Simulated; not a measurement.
# CoF6Zn, r2SCAN +U: a self-consistent calculation at fixed positions

Program: an electronic-structure code (development build), plane waves with its own PAW datasets. The cell is a known structure type with other elements put in, then strained and with its atoms displaced. It was generated, and needn't be a real material.

## Input

Lengths are in Å, energies in eV and positions fractional. Keys for the starting density, mixing and convergence are left out.

```yaml
crystal:
  lattice:
    - [2.498666, 4.238266, 0.006796]
    - [-2.569335, 4.279067, 0.031801]
    - [0.000426, -2.818498, 4.401255]
  atoms:
    - { symbol: Co, position: [0.983947, 0.992518, 0.013919] }
    - { symbol: F, position: [0.210282, 0.661286, 0.748285] }
    - { symbol: F, position: [0.854847, 0.262658, 0.74831] }
    - { symbol: F, position: [0.673139, 0.861948, 0.740798] }
    - { symbol: F, position: [0.789347, 0.356984, 0.257451] }
    - { symbol: F, position: [0.176749, 0.750552, 0.253343] }
    - { symbol: F, position: [0.366304, 0.153736, 0.252779] }
    - { symbol: Zn, position: [0.508588, 0.502363, 0.495244] }
kpoints:
  mp_grid: { grid: [5, 4, 4], shift: [0.5, 0.5, 0.5] }
magnetization:
  spin_polarized: true
scf:
  occupations: { method: cold, width: 0.2385 }
hamiltonian:
  pseudopotentials: { kind: paw }
  xc: r2scan
  hubbard:
    projectors: all-electron-ortho-atomic
    sites: [{ species: Co, l: d, u_eff: 6.44 }]
basis:
  ecutwfc: 500
```

## Result

- Free energy: -13311.5320 eV per cell, -1663.9415 eV per atom (its zero depends on the PAW datasets)
- Energy extrapolated to zero smearing: -13311.5366 eV per cell
- Valence electrons: 71
- k-points at the start of the run: 40
- Spin: collinear
- Total spin moment of the cell: about 3.0 μB

Electrons near each atom are the smooth valence density's integral over a sphere (radii in Å: Co 1.39, F 0.96, Zn 1.40). The spheres may overlap, only waves up to 11 Å⁻¹ are summed, and the values aren't ionic charges. The spin moments are the program's own, from other spheres that don't overlap.

| Atom | Electrons | Spin moment, μB |
|---|---|---|
| Co 1 | 17.93 | 2.97 |
| F 2 | 6.74 | -0.02 |
| F 3 | 6.71 | -0.14 |
| F 4 | 6.83 | 0.06 |
| F 5 | 6.78 | 0.05 |
| F 6 | 6.82 | 0.00 |
| F 7 | 6.73 | -0.10 |
| Zn 8 | 12.29 | -0.23 |

Eigenvalues of the Hubbard occupation matrices (spin up; spin down):

- Co 1 3d: 0.95 0.97 0.99 0.99 1.00; 0.09 0.10 0.21 0.28 1.00

Long-wave Fourier components of the smooth valence density, as its integral over the cell times exp(-iG·r), in electrons:

| h k l | d, Å | Re | Im |
|---|---|---|---|
| 0 0 1 | 4.414 | 3.28 | -1.50 |
| 0 1 0 | 4.180 | 4.20 | 0.82 |
| 1 0 0 | 4.106 | 6.81 | 2.09 |
| 1 1 -1 | 4.043 | 7.05 | 4.45 |
| 0 1 -1 | 3.634 | 29.1 | 0.79 |
| 1 0 -1 | 3.627 | 30.0 | -0.92 |
| 1 1 0 | 3.596 | 27.6 | 1.58 |
| 0 1 1 | 2.659 | 12.8 | 0.06 |
| 1 0 1 | 2.623 | 12.0 | 1.54 |
| 1 1 -2 | 2.602 | 13.0 | 1.69 |
| 1 -1 0 | 2.534 | 3.85 | 0.02 |
| 1 2 -1 | 2.494 | 4.56 | 5.22 |
| 2 1 -1 | 2.460 | 8.75 | 4.41 |
| 1 0 -2 | 2.262 | 0.76 | 3.30 |

This state isn't known to be the ground state.
